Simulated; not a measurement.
# O3TiLa, HSE06: a self-consistent calculation at fixed positions

Program: an electronic-structure code (development build), plane waves with its own PAW datasets. The cell matches entry 4124868 of the Crystallography Open Database, at 0.979 times its volume per atom.

## Input

Lengths are in Å, energies in eV and positions fractional. Keys for the starting density, mixing and convergence are left out.

```yaml
crystal:
  lattice:
    - [3.892255, 0.0, 0.0]
    - [0.0, 3.892255, 0.0]
    - [0.0, 0.0, 3.892255]
  atoms:
    - { symbol: O, position: [0.5, 0.5, 0.0] }
    - { symbol: O, position: [0.0, 0.5, 0.5] }
    - { symbol: O, position: [0.5, 0.0, 0.5] }
    - { symbol: Ti, position: [0.5, 0.5, 0.5], spin: 1.0 }
    - { symbol: La, position: [0.0, 0.0, 0.0] }
kpoints:
  mp_grid: { grid: [3, 3, 3], shift: [0, 0, 0] }
magnetization:
  spin_polarized: true
scf:
  occupations: { method: fermi_dirac }
hamiltonian:
  pseudopotentials: { kind: paw }
  xc: hse06
basis:
  ecutwfc: 420
```

## Result

The hybrid ran on the mesh above. Its free energy and density were then corrected to a 5×5×5 mesh, by adding the change that a PBE run showed between the two meshes.

- Free energy: -10463.8443 eV per cell, -2092.7689 eV per atom (its zero depends on the PAW datasets)
- Valence electrons: 41
- Spin: collinear
- Total spin moment of the cell: about 0.2 μB

Electrons near each atom are the smooth valence density's integral over a sphere (radii in Å: O 0.95, Ti 1.40, La 1.40). The spheres may overlap, only waves up to 11 Å⁻¹ are summed, and the values aren't ionic charges. The spin moments are the program's own, from other spheres that don't overlap.

| Atom | Electrons | Spin moment, μB |
|---|---|---|
| O 1 | 5.80 | 0.00 |
| O 2 | 5.80 | 0.01 |
| O 3 | 5.80 | 0.00 |
| Ti 4 | 12.29 | 0.11 |
| La 5 | 8.09 | 0.01 |

Long-wave Fourier components of the smooth valence density, as its integral over the cell times exp(-iG·r), in electrons:

| h k l | d, Å | Re | Im |
|---|---|---|---|
| 0 0 1 | 3.892 | -8.05 | 0.00 |
| 0 1 0 | 3.892 | -8.05 | 0.00 |
| 1 0 0 | 3.892 | -8.04 | 0.00 |
| 0 1 1 | 2.752 | 5.84 | 0.00 |
| 0 1 -1 | 2.752 | 5.89 | 0.00 |
| 1 0 1 | 2.752 | 5.86 | 0.00 |
| 1 0 -1 | 2.752 | 5.86 | 0.00 |
| 1 1 0 | 2.752 | 5.86 | 0.00 |
| 1 -1 0 | 2.752 | 5.86 | 0.00 |
| 1 1 1 | 2.247 | 7.24 | 0.00 |
| 1 1 -1 | 2.247 | 7.22 | 0.00 |
| 1 -1 1 | 2.247 | 7.22 | 0.00 |
| 1 -1 -1 | 2.247 | 7.24 | 0.00 |
| 0 0 2 | 1.946 | 14.6 | 0.00 |

This state isn't known to be the ground state. A hybrid can settle in a wrong state on a partly filled d or f shell, so these values are doubtful.
